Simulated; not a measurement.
# Mn3Ru3As5Li2Be2, r2SCAN: a self-consistent calculation at fixed positions

Program: an electronic-structure code (development build), plane waves with its own PAW datasets. The cell is a stack of two films. It was generated, and needn't be a real material.

## Input

Lengths are in Å, energies in eV and positions fractional. Keys for the starting density, mixing and convergence are left out.

```yaml
crystal:
  lattice:
    - [6.522373, 0.090197, -0.119198]
    - [-0.052151, -3.627204, -0.072549]
    - [-0.187909, 0.197807, 9.984333]
  atoms:
    - { symbol: Mn, position: [0.460009, 0.413708, 0.486672] }
    - { symbol: Mn, position: [0.553048, 0.393908, 0.15753] }
    - { symbol: Mn, position: [0.073646, 0.406599, 0.259047] }
    - { symbol: Ru, position: [0.12512, 0.930023, 0.490807] }
    - { symbol: Ru, position: [0.740904, 0.912856, 0.345637] }
    - { symbol: Ru, position: [0.228129, 0.917778, 0.068226] }
    - { symbol: As, position: [0.86331, 0.431505, 0.501878] }
    - { symbol: As, position: [0.367784, 0.925322, 0.308031] }
    - { symbol: As, position: [0.860167, 0.904236, 0.119406] }
    - { symbol: As, position: [0.968576, 0.571254, 0.858996] }
    - { symbol: As, position: [0.414034, 0.067767, 0.67162] }
    - { symbol: Li, position: [0.547029, 0.562015, 0.853839] }
    - { symbol: Li, position: [0.834974, 0.090752, 0.668335] }
    - { symbol: Be, position: [0.191002, 0.066437, 0.862265] }
    - { symbol: Be, position: [0.18294, 0.569696, 0.663681] }
kpoints:
  mp_grid: { grid: [3, 5, 2], shift: [0.0, 0.0, 0.5] }
magnetization:
  spin_polarized: false
scf:
  occupations: { method: fermi_dirac }
  lower_state_search: "off"
hamiltonian:
  pseudopotentials: { kind: paw }
  xc: r2scan
basis:
  ecutwfc: 500
```

## Result

- Free energy: -54299.5677 eV per cell, -3619.9712 eV per atom (its zero depends on the PAW datasets)
- Energy extrapolated to zero smearing: -54299.2513 eV per cell
- Valence electrons: 178
- k-points at the start of the run: 15
- Spin: not polarised

Electrons near each atom are the smooth valence density's integral over a sphere (radii in Å: Mn 1.40, Ru 1.40, As 1.40, Li 1.40, Be 1.31). The spheres may overlap, only waves up to 11 Å⁻¹ are summed, and the values aren't ionic charges.

| Atom | Electrons |
|---|---|
| Mn 1 | 14.54 |
| Mn 2 | 14.17 |
| Mn 3 | 14.30 |
| Ru 4 | 15.40 |
| Ru 5 | 15.31 |
| Ru 6 | 15.09 |
| As 7 | 14.51 |
| As 8 | 14.50 |
| As 9 | 14.23 |
| As 10 | 14.13 |
| As 11 | 14.38 |
| Li 12 | 2.54 |
| Li 13 | 3.12 |
| Be 14 | 2.11 |
| Be 15 | 2.10 |

Long-wave Fourier components of the smooth valence density, as its integral over the cell times exp(-iG·r), in electrons:

| h k l | d, Å | Re | Im |
|---|---|---|---|
| 0 0 1 | 9.973 | -23.3 | -39.1 |
| 1 0 0 | 6.517 | 7.40 | -8.52 |
| 1 0 -1 | 5.553 | 6.11 | -1.31 |
| 1 0 1 | 5.363 | 13.7 | 2.40 |
| 0 0 2 | 4.987 | 3.76 | -6.68 |
| 1 0 -2 | 4.035 | 14.7 | -14.1 |
| 1 0 2 | 3.890 | 3.45 | 11.3 |
| 0 1 0 | 3.624 | 10.0 | 3.28 |
| 0 1 -1 | 3.451 | -4.30 | 21.3 |
| 0 1 1 | 3.362 | 3.82 | 3.67 |
| 0 0 3 | 3.324 | -23.3 | -5.94 |
| 2 0 0 | 3.258 | 14.5 | 19.9 |
| 1 -1 0 | 3.207 | -6.56 | -31.1 |
| 2 0 -1 | 3.133 | 8.24 | -21.5 |

This state isn't known to be the ground state.
